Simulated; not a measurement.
# Os2F2O2, a composed functional: a self-consistent calculation at fixed positions

Program: an electronic-structure code (development build), plane waves with its own PAW datasets. The cell is a known structure type with other elements put in, at an estimated volume. It was generated, and needn't be a real material.

## Input

Lengths are in Å, energies in eV and positions fractional. Keys for the starting density, mixing and convergence are left out.

```yaml
crystal:
  lattice:
    - [1.716615, 2.973264, 0.0]
    - [-1.716615, 2.973264, 0.0]
    - [0.0, -1.982176, 5.709344]
  atoms:
    - { symbol: Os, position: [0.24216, 0.24216, 0.72648] }
    - { symbol: Os, position: [0.75784, 0.75784, 0.27352] }
    - { symbol: F, position: [0.36998, 0.36998, 0.10994] }
    - { symbol: F, position: [0.63002, 0.63002, 0.89006] }
    - { symbol: O, position: [0.12227, 0.12227, 0.36681] }
    - { symbol: O, position: [0.87773, 0.87773, 0.63319] }
kpoints:
  mp_grid: { grid: [6, 6, 3], shift: [0.5, 0.5, 0.5] }
magnetization:
  spin_polarized: false
scf:
  occupations: { method: fermi_dirac }
  lower_state_search: "off"
hamiltonian:
  pseudopotentials: { kind: paw }
  xc: { exchange: rpbe, correlation: pbe }
basis:
  ecutwfc: 420
```

## Result

- Free energy: -25544.7164 eV per cell, -4257.4527 eV per atom (its zero depends on the PAW datasets)
- Energy extrapolated to zero smearing: -25544.6656 eV per cell
- Valence electrons: 58
- k-points at the start of the run: 33
- Spin: not polarised

Electrons near each atom are the smooth valence density's integral over a sphere (radii in Å: Os 1.40, F 0.96, O 0.95). The spheres may overlap, only waves up to 11 Å⁻¹ are summed, and the values aren't ionic charges.

| Atom | Electrons |
|---|---|
| Os 1 | 15.13 |
| Os 2 | 15.13 |
| F 3 | 6.79 |
| F 4 | 6.79 |
| O 5 | 5.80 |
| O 6 | 5.80 |

Long-wave Fourier components of the smooth valence density, as its integral over the cell times exp(-iG·r), in electrons:

| h k l | d, Å | Re | Im |
|---|---|---|---|
| 0 0 1 | 5.709 | -1.36 | 0.00 |
| 0 1 0 | 2.929 | -0.16 | 0.00 |
| 1 0 0 | 2.929 | -0.16 | 0.00 |
| 1 1 -1 | 2.929 | -0.16 | 0.00 |
| 0 0 2 | 2.855 | -15.3 | 0.00 |
| 0 1 -1 | 2.809 | -17.2 | 0.00 |
| 1 0 -1 | 2.809 | -17.2 | 0.00 |
| 1 1 0 | 2.809 | -17.2 | 0.00 |
| 0 1 1 | 2.442 | -2.81 | 0.00 |
| 1 0 1 | 2.442 | -2.81 | 0.00 |
| 1 1 -2 | 2.442 | -2.81 | 0.00 |
| 0 1 -2 | 2.245 | 3.02 | 0.00 |
| 1 0 -2 | 2.245 | 3.02 | 0.00 |
| 1 1 1 | 2.245 | 3.02 | 0.00 |

This state isn't known to be the ground state.
